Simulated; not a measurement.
# Pb, PBE: a self-consistent calculation at fixed positions

Program: an electronic-structure code (development build), plane waves with its own PAW datasets. The system is an isolated atom, molecule or cluster in a periodic box.

## Input

Lengths are in Å, energies in eV and positions fractional. Keys for the starting density, mixing and convergence are left out.

```yaml
crystal:
  lattice:
    - [9.183898, 0.0, 0.0]
    - [0.0, 9.715012, 0.0]
    - [0.0, 0.0, 7.312588]
  atoms:
    - { symbol: Pb, position: [0.220415, 0.662895, 0.669975] }
kpoints:
  mp_grid: { grid: [1, 1, 1], shift: [0.0, 0.0, 0.0] }
magnetization:
  spin_polarized: false
scf:
  occupations: { method: fermi_dirac }
  lower_state_search: "off"
hamiltonian:
  pseudopotentials: { kind: paw }
  xc: pbe
basis:
  ecutwfc: 420
```

## Result

- Free energy: -11903.1905 eV per cell, -11903.1905 eV per atom (its zero depends on the PAW datasets)
- Energy extrapolated to zero smearing: -11903.0009 eV per cell
- Valence electrons: 14
- k-points at the start of the run: 1
- Spin: not polarised

Electrons near each atom are the smooth valence density's integral over a sphere (radii in Å: Pb 1.40). The spheres may overlap, only waves up to 11 Å⁻¹ are summed, and the values aren't ionic charges.

| Atom | Electrons |
|---|---|
| Pb 1 | 11.85 |

Long-wave Fourier components of the smooth valence density, as its integral over the cell times exp(-iG·r), in electrons:

| h k l | d, Å | Re | Im |
|---|---|---|---|
| 0 1 0 | 9.715 | -6.73 | 11.1 |
| 1 0 0 | 9.184 | 2.37 | -12.6 |
| 0 0 1 | 7.313 | -5.94 | 10.8 |
| 1 1 0 | 6.674 | 8.88 | 8.00 |
| 1 -1 0 | 6.674 | -11.2 | 4.22 |
| 0 1 1 | 5.843 | -5.72 | -9.98 |
| 0 1 -1 | 5.843 | 11.5 | 0.51 |
| 1 0 1 | 5.721 | 8.81 | 7.25 |
| 1 0 -1 | 5.721 | -10.8 | 3.56 |
| 1 1 1 | 4.929 | -10.1 | 3.51 |
| 1 1 -1 | 4.929 | 2.44 | -10.4 |
| 1 -1 1 | 4.929 | 1.51 | -10.6 |
| 1 -1 -1 | 4.929 | 8.14 | 6.94 |
| 0 2 0 | 4.857 | -4.84 | -9.38 |

This state isn't known to be the ground state.
